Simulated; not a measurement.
# WFeBa2O6, a composed functional: a self-consistent calculation at fixed positions

Program: an electronic-structure code (development build), plane waves with its own PAW datasets. The cell is strained, with displaced atoms. It was generated, and needn't be a real material.

## Input

Lengths are in Å, energies in eV and positions fractional. Keys for the starting density, mixing and convergence are left out.

```yaml
crystal:
  lattice:
    - [-3.041478, 2.920349, 4.313053]
    - [2.849051, -2.986322, 4.223489]
    - [3.054951, 2.999795, -4.35978]
  atoms:
    - { symbol: W, position: [0.002731, 0.997048, 0.00029] }
    - { symbol: Fe, position: [0.49753, 0.497728, 0.008683] }
    - { symbol: Ba, position: [0.752893, 0.245325, 0.495542] }
    - { symbol: Ba, position: [0.235186, 0.749689, 0.499971] }
    - { symbol: O, position: [0.238782, 0.235355, 0.476437] }
    - { symbol: O, position: [0.23482, 0.757566, 0.99525] }
    - { symbol: O, position: [0.759312, 0.761945, 0.522698] }
    - { symbol: O, position: [0.763206, 0.232822, 0.999935] }
    - { symbol: O, position: [0.239603, 0.240159, 0.002907] }
    - { symbol: O, position: [0.753626, 0.771111, 0.991553] }
kpoints:
  mp_grid: { grid: [4, 4, 4], shift: [0.5, 0.0, 0.0] }
magnetization:
  spin_polarized: false
scf:
  occupations: { method: fermi_dirac, width: 0.018 }
  lower_state_search: "off"
hamiltonian:
  pseudopotentials: { kind: paw }
  xc: { exchange: r2scan, correlation: pbe }
total_charge: -2
basis:
  ecutwfc: 500
```

## Result

- Free energy: -30203.9546 eV per cell, -3020.3955 eV per atom (its zero depends on the PAW datasets)
- Energy extrapolated to zero smearing: -30203.9455 eV per cell
- Valence electrons: 88
- k-points at the start of the run: 32
- Spin: not polarised

Electrons near each atom are the smooth valence density's integral over a sphere (radii in Å: W 1.40, Fe 1.40, Ba 1.40, O 0.95). The spheres may overlap, only waves up to 11 Å⁻¹ are summed, and the values aren't ionic charges.

| Atom | Electrons |
|---|---|
| W 1 | 13.20 |
| Fe 2 | 15.44 |
| Ba 3 | 7.43 |
| Ba 4 | 7.43 |
| O 5 | 5.76 |
| O 6 | 5.77 |
| O 7 | 5.76 |
| O 8 | 5.76 |
| O 9 | 5.75 |
| O 10 | 5.75 |

Long-wave Fourier components of the smooth valence density, as its integral over the cell times exp(-iG·r), in electrons:

| h k l | d, Å | Re | Im |
|---|---|---|---|
| 1 0 -1 | 4.959 | -1.55 | -1.14 |
| 0 1 -1 | 4.899 | -0.11 | -0.81 |
| 1 0 0 | 4.828 | -0.47 | -0.33 |
| 0 1 0 | 4.752 | -0.39 | -0.02 |
| 1 1 -1 | 4.264 | 22.7 | 1.40 |
| 0 0 1 | 4.187 | 22.7 | -0.58 |
| 1 -1 0 | 4.170 | 22.8 | 0.26 |
| 1 1 -2 | 3.054 | 16.9 | 2.24 |
| 2 0 -1 | 3.014 | 16.6 | 1.03 |
| 1 -1 1 | 2.960 | 16.2 | 0.11 |
| 0 2 -1 | 2.950 | 16.3 | 1.84 |
| 1 -1 -1 | 2.950 | 16.1 | 1.20 |
| 1 1 0 | 2.925 | 15.9 | 1.01 |
| 2 1 -2 | 2.608 | -4.48 | -1.59 |

This state isn't known to be the ground state.
